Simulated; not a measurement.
# Mn2S2, PBE +U: a self-consistent calculation at fixed positions

Program: an electronic-structure code (development build), plane waves with its own PAW datasets. The cell is a known structure type with other elements put in, at an estimated volume. It was generated, and needn't be a real material.

## Input

Lengths are in Å, energies in eV and positions fractional. Keys for the starting density, mixing and convergence are left out.

```yaml
crystal:
  lattice:
    - [2.63284216, 2.63284216, 0.0]
    - [-2.63284216, 2.63284216, 0.0]
    - [0.0, 0.0, 5.26568431]
  atoms:
    - { symbol: Mn, position: [0.0, 0.0, 0.0], spin: 5.0 }
    - { symbol: Mn, position: [0.5, 0.5, 0.5], spin: -5.0 }
    - { symbol: S, position: [0.0, 0.0, 0.5] }
    - { symbol: S, position: [0.5, 0.5, 0.0] }
kpoints:
  mp_grid: { grid: [5, 5, 4], shift: [0.5, 0.5, 0.5] }
magnetization:
  spin_polarized: true
scf:
  occupations: { method: gaussian, width: 0.0141 }
hamiltonian:
  pseudopotentials: { kind: paw }
  xc: pbe
  hubbard:
    projectors: all-electron-ortho-atomic
    sites: [{ species: Mn, l: d, u_eff: 2.62 }]
basis:
  ecutwfc: 420
```

## Result

- Free energy: -9602.6824 eV per cell, -2400.6706 eV per atom (its zero depends on the PAW datasets)
- Energy extrapolated to zero smearing: -9602.6824 eV per cell
- Valence electrons: 42
- k-points at the start of the run: 12
- Spin: collinear
- Total spin moment of the cell: about 0.0 μB

Electrons near each atom are the smooth valence density's integral over a sphere (radii in Å: Mn 1.40, S 1.32). The spheres may overlap, only waves up to 11 Å⁻¹ are summed, and the values aren't ionic charges. The spin moments are the program's own, from other spheres that don't overlap.

| Atom | Electrons | Spin moment, μB |
|---|---|---|
| Mn 1 | 13.85 | 4.46 |
| Mn 2 | 13.85 | -4.46 |
| S 3 | 5.43 | -0.04 |
| S 4 | 5.43 | 0.04 |

Long-wave Fourier components of the smooth valence density, as its integral over the cell times exp(-iG·r), in electrons:

| h k l | d, Å | Re | Im |
|---|---|---|---|
| 1 0 1 | 3.040 | 15.3 | 0.00 |
| 1 0 -1 | 3.040 | 15.3 | 0.00 |
| 0 1 1 | 3.040 | 15.3 | 0.00 |
| 0 1 -1 | 3.040 | 15.3 | 0.00 |
| 1 -1 0 | 2.633 | 23.0 | 0.00 |
| 1 1 0 | 2.633 | 23.0 | 0.00 |
| 0 0 2 | 2.633 | 23.0 | 0.00 |
| 2 0 0 | 1.862 | 15.1 | 0.00 |
| 0 2 0 | 1.862 | 15.1 | 0.00 |
| 1 -1 2 | 1.862 | 15.1 | 0.00 |
| 1 -1 -2 | 1.862 | 15.1 | 0.00 |
| 1 1 2 | 1.862 | 15.1 | 0.00 |
| 1 1 -2 | 1.862 | 15.1 | 0.00 |
| 2 -1 1 | 1.588 | 11.4 | 0.00 |

This state isn't known to be the ground state.
